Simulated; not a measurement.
# HoBAu3, PBE: a self-consistent calculation at fixed positions

Program: an electronic-structure code (development build), plane waves with its own PAW datasets. The cell is a known structure type with other elements put in, at an estimated volume. It was generated, and needn't be a real material.

## Input

Lengths are in Å, energies in eV and positions fractional. Keys for the starting density, mixing and convergence are left out.

```yaml
crystal:
  lattice:
    - [4.303227, 0.0, 0.0]
    - [0.0, 4.303227, 0.0]
    - [0.0, 0.0, 4.303227]
  atoms:
    - { symbol: Ho, position: [0.0, 0.0, 0.0] }
    - { symbol: B, position: [0.5, 0.5, 0.5] }
    - { symbol: Au, position: [0.0, 0.5, 0.5] }
    - { symbol: Au, position: [0.5, 0.0, 0.5] }
    - { symbol: Au, position: [0.5, 0.5, 0.0] }
kpoints:
  mp_grid: { grid: [4, 4, 4], shift: [0.5, 0.5, 0.5] }
magnetization:
  spin_polarized: false
scf:
  occupations: { method: fermi_dirac }
  lower_state_search: "off"
hamiltonian:
  pseudopotentials: { kind: paw }
  xc: pbe
basis:
  ecutwfc: 420
```

## Result

- Free energy: -50921.5346 eV per cell, -10184.3069 eV per atom (its zero depends on the PAW datasets)
- Energy extrapolated to zero smearing: -50921.1480 eV per cell
- Valence electrons: 81
- k-points at the start of the run: 4
- Spin: not polarised

Electrons near each atom are the smooth valence density's integral over a sphere (radii in Å: Ho 1.40, B 1.15, Au 1.40). The spheres may overlap, only waves up to 11 Å⁻¹ are summed, and the values aren't ionic charges.

| Atom | Electrons |
|---|---|
| Ho 1 | 19.03 |
| B 2 | 3.33 |
| Au 3 | 18.15 |
| Au 4 | 18.15 |
| Au 5 | 18.15 |

Long-wave Fourier components of the smooth valence density, as its integral over the cell times exp(-iG·r), in electrons:

| h k l | d, Å | Re | Im |
|---|---|---|---|
| 0 0 1 | 4.303 | -0.39 | 0.00 |
| 0 1 0 | 4.303 | -0.39 | 0.00 |
| 1 0 0 | 4.303 | -0.39 | 0.00 |
| 0 1 1 | 3.043 | 3.26 | 0.00 |
| 0 1 -1 | 3.043 | 3.26 | 0.00 |
| 1 0 1 | 3.043 | 3.26 | 0.00 |
| 1 0 -1 | 3.043 | 3.26 | 0.00 |
| 1 1 0 | 3.043 | 3.26 | 0.00 |
| 1 -1 0 | 3.043 | 3.26 | 0.00 |
| 1 1 1 | 2.485 | 39.6 | 0.00 |
| 1 1 -1 | 2.485 | 39.6 | 0.00 |
| 1 -1 1 | 2.485 | 39.6 | 0.00 |
| 1 -1 -1 | 2.485 | 39.6 | 0.00 |
| 0 0 2 | 2.152 | 34.6 | 0.00 |

This state isn't known to be the ground state.
